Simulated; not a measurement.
# SbLu, PBE with spin-orbit coupling: a self-consistent calculation at fixed positions

Program: an electronic-structure code (development build), plane waves with its own PAW datasets. The cell is a known structure type with other elements put in, at an estimated volume. It was generated, and needn't be a real material.

## Input

Lengths are in Å, energies in eV and positions fractional. Keys for the starting density, mixing and convergence are left out.

```yaml
crystal:
  lattice:
    - [0.0, 2.895506, 2.895506]
    - [2.895506, 0.0, 2.895506]
    - [2.895506, 2.895506, 0.0]
  atoms:
    - { symbol: Sb, position: [0.5, 0.5, 0.5] }
    - { symbol: Lu, position: [0.0, 0.0, 0.0] }
kpoints:
  mp_grid: { grid: [5, 5, 5], shift: [0.0, 0.0, 0.0] }
magnetization:
  noncollinear: true
  spin_orbit: true
scf:
  occupations: { method: cold, width: 0.0565 }
hamiltonian:
  pseudopotentials: { kind: paw_fr }
  xc: pbe
basis:
  ecutwfc: 420
```

## Result

- Free energy: -21238.1807 eV per cell, -10619.0903 eV per atom (its zero depends on the PAW datasets)
- Energy extrapolated to zero smearing: -21238.1804 eV per cell
- Valence electrons: 40
- k-points at the start of the run: 10
- Spin: spinor wavefunctions, with every site's spin moment under 0.01 μB

Electrons near each atom are the smooth valence density's integral over a sphere (radii in Å: Sb 1.40, Lu 1.40). The spheres may overlap, only waves up to 11 Å⁻¹ are summed, and the values aren't ionic charges.

| Atom | Electrons |
|---|---|
| Sb 1 | 13.46 |
| Lu 2 | 22.98 |

Long-wave Fourier components of the smooth valence density, as its integral over the cell times exp(-iG·r), in electrons:

| h k l | d, Å | Re | Im |
|---|---|---|---|
| 0 0 1 | 3.343 | 8.47 | 0.00 |
| 0 1 0 | 3.343 | 8.47 | 0.00 |
| 1 0 0 | 3.343 | 8.47 | 0.00 |
| 1 1 1 | 3.343 | 8.47 | 0.00 |
| 0 1 1 | 2.896 | 25.4 | 0.00 |
| 1 0 1 | 2.896 | 25.4 | 0.00 |
| 1 1 0 | 2.896 | 25.4 | 0.00 |
| 0 1 -1 | 2.047 | 18.8 | 0.00 |
| 1 0 -1 | 2.047 | 18.8 | 0.00 |
| 1 1 2 | 2.047 | 18.8 | 0.00 |
| 1 2 1 | 2.047 | 18.8 | 0.00 |
| 1 -1 0 | 2.047 | 18.8 | 0.00 |
| 2 1 1 | 2.047 | 18.8 | 0.00 |
| 0 1 2 | 1.746 | 5.91 | 0.00 |

This state isn't known to be the ground state.
